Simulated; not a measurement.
# Ag3F3Hg4Lu4, a composed functional: a self-consistent calculation at fixed positions

Program: an electronic-structure code (development build), plane waves with its own PAW datasets. The cell is a stack of two films. It was generated, and needn't be a real material.

## Input

Lengths are in Å, energies in eV and positions fractional. Keys for the starting density, mixing and convergence are left out.

```yaml
crystal:
  lattice:
    - [3.516024, 0.024569, 0.024614]
    - [0.88623, 3.226933, -0.002354]
    - [0.164978, -0.060248, 22.790287]
  atoms:
    - { symbol: Ag, position: [0.156794, 0.060224, 0.081242] }
    - { symbol: Ag, position: [0.49084, 0.374803, 0.188302] }
    - { symbol: Ag, position: [0.815684, 0.717804, 0.296817] }
    - { symbol: F, position: [0.487193, 0.380061, 0.027163] }
    - { symbol: F, position: [0.820708, 0.715714, 0.135363] }
    - { symbol: F, position: [0.148985, 0.048331, 0.240743] }
    - { symbol: Hg, position: [0.370475, 0.046135, 0.367952] }
    - { symbol: Hg, position: [0.361735, 0.05382, 0.535903] }
    - { symbol: Hg, position: [0.368767, 0.051756, 0.705049] }
    - { symbol: Hg, position: [0.382603, 0.040794, 0.87172] }
    - { symbol: Lu, position: [0.868365, 0.562627, 0.452089] }
    - { symbol: Lu, position: [0.873809, 0.557216, 0.619391] }
    - { symbol: Lu, position: [0.868454, 0.540514, 0.786911] }
    - { symbol: Lu, position: [0.875414, 0.558913, 0.955916] }
kpoints:
  mp_grid: { grid: [5, 6, 1], shift: [0.0, 0.5, 0.0] }
magnetization:
  spin_polarized: false
scf:
  occupations: { method: cold, width: 0.0145 }
  lower_state_search: "off"
hamiltonian:
  pseudopotentials: { kind: paw }
  xc:
    exchange: { pbe: { weight: 1.0, kappa: 0.716, mu: 0.2561 } }
    correlation: lda
basis:
  ecutwfc: 420
```

## Result

- Free energy: -140757.2512 eV per cell, -10054.0894 eV per atom (its zero depends on the PAW datasets)
- Energy extrapolated to zero smearing: -140757.2513 eV per cell
- Valence electrons: 258
- k-points at the start of the run: 15
- Spin: not polarised

Electrons near each atom are the smooth valence density's integral over a sphere (radii in Å: Ag 1.40, F 0.96, Hg 1.40, Lu 1.40). The spheres may overlap, only waves up to 11 Å⁻¹ are summed, and the values aren't ionic charges.

| Atom | Electrons |
|---|---|
| Ag 1 | 17.99 |
| Ag 2 | 17.99 |
| Ag 3 | 18.26 |
| F 4 | 6.73 |
| F 5 | 6.71 |
| F 6 | 6.72 |
| Hg 7 | 18.95 |
| Hg 8 | 18.92 |
| Hg 9 | 18.91 |
| Hg 10 | 18.91 |
| Lu 11 | 23.02 |
| Lu 12 | 23.03 |
| Lu 13 | 23.04 |
| Lu 14 | 22.91 |

Long-wave Fourier components of the smooth valence density, as its integral over the cell times exp(-iG·r), in electrons:

| h k l | d, Å | Re | Im |
|---|---|---|---|
| 0 0 1 | 22.788 | -6.79 | 5.51 |
| 0 0 2 | 11.394 | -1.01 | 4.55 |
| 0 0 3 | 7.596 | -1.63 | -0.30 |
| 0 0 4 | 5.697 | -2.93 | 2.57 |
| 0 0 5 | 4.558 | 3.11 | 4.58 |
| 0 0 6 | 3.798 | -5.17 | 19.0 |
| 1 0 0 | 3.384 | 12.4 | 13.6 |
| 1 0 1 | 3.354 | -4.65 | 4.05 |
| 1 0 -1 | 3.340 | 5.93 | -13.5 |
| 1 0 2 | 3.257 | 1.10 | 0.18 |
| 0 0 7 | 3.256 | -14.2 | -7.58 |
| 1 0 -2 | 3.230 | 22.6 | -2.15 |
| 0 1 0 | 3.221 | -16.0 | 6.93 |
| 0 1 -1 | 3.191 | -3.25 | 1.58 |

This state isn't known to be the ground state.
